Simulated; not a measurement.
# TiSnLi2S4, r2SCAN: a self-consistent calculation at fixed positions

Program: an electronic-structure code (development build), plane waves with its own PAW datasets. The cell is a known structure type with other elements put in, at an estimated volume. It was generated, and needn't be a real material.

## Input

Lengths are in Å, energies in eV and positions fractional. Keys for the starting density, mixing and convergence are left out.

```yaml
crystal:
  lattice:
    - [4.43242994, 4.49880666, 0.0]
    - [4.43242994, -4.49880666, 0.0]
    - [4.43921074, 0.0, -4.46563759]
  atoms:
    - { symbol: Ti, position: [0.0054, 0.9946, 0.5] }
    - { symbol: Sn, position: [0.25505, 0.74495, 0.0] }
    - { symbol: Li, position: [0.7966, 0.2034, 0.0] }
    - { symbol: Li, position: [0.5373, 0.4627, 0.5] }
    - { symbol: S, position: [0.6156, 0.8502, 0.9741] }
    - { symbol: S, position: [0.1498, 0.3844, 0.0259] }
    - { symbol: S, position: [0.3335, 0.0803, 0.5618] }
    - { symbol: S, position: [0.9197, 0.6665, 0.4382] }
kpoints:
  mp_grid: { grid: [4, 4, 4], shift: [0.5, 0.5, 0.0] }
magnetization:
  spin_polarized: true
scf:
  occupations: { method: fermi_dirac }
hamiltonian:
  pseudopotentials: { kind: paw }
  xc: r2scan
basis:
  ecutwfc: 500
```

## Result

- Free energy: -12584.0006 eV per cell, -1573.0001 eV per atom (its zero depends on the PAW datasets)
- Energy extrapolated to zero smearing: -12583.9965 eV per cell
- Valence electrons: 56
- k-points at the start of the run: 22
- Spin: collinear
- Total spin moment of the cell: about 2.0 μB

Electrons near each atom are the smooth valence density's integral over a sphere (radii in Å: Ti 1.40, Sn 1.40, Li 1.40, S 1.32). The spheres may overlap, only waves up to 11 Å⁻¹ are summed, and the values aren't ionic charges. The spin moments are the program's own, from other spheres that don't overlap.

| Atom | Electrons | Spin moment, μB |
|---|---|---|
| Ti 1 | 11.01 | 1.30 |
| Sn 2 | 12.76 | 0.03 |
| Li 3 | 2.37 | 0.01 |
| Li 4 | 2.57 | 0.01 |
| S 5 | 5.53 | 0.01 |
| S 6 | 5.53 | 0.01 |
| S 7 | 5.53 | 0.01 |
| S 8 | 5.53 | 0.01 |

Long-wave Fourier components of the smooth valence density, as its integral over the cell times exp(-iG·r), in electrons:

| h k l | d, Å | Re | Im |
|---|---|---|---|
| 0 1 1 | 5.159 | -8.28 | 11.6 |
| 1 0 1 | 5.159 | -8.28 | -11.6 |
| 0 1 0 | 5.154 | 8.81 | 11.2 |
| 1 0 0 | 5.154 | 8.81 | -11.2 |
| 1 -1 0 | 4.499 | -0.41 | 0.21 |
| 0 0 1 | 4.466 | 1.62 | 0.00 |
| 1 1 1 | 4.432 | 1.56 | 0.00 |
| 1 -1 1 | 3.169 | -18.6 | 14.2 |
| 1 -1 -1 | 3.169 | -18.6 | 14.2 |
| 0 2 1 | 3.157 | -19.8 | 8.33 |
| 2 0 1 | 3.157 | -19.8 | -8.33 |
| 1 1 2 | 3.148 | 9.09 | 0.00 |
| 1 1 0 | 3.143 | 9.05 | 0.00 |
| 1 -2 -1 | 2.708 | -5.73 | 4.45 |

This state isn't known to be the ground state.
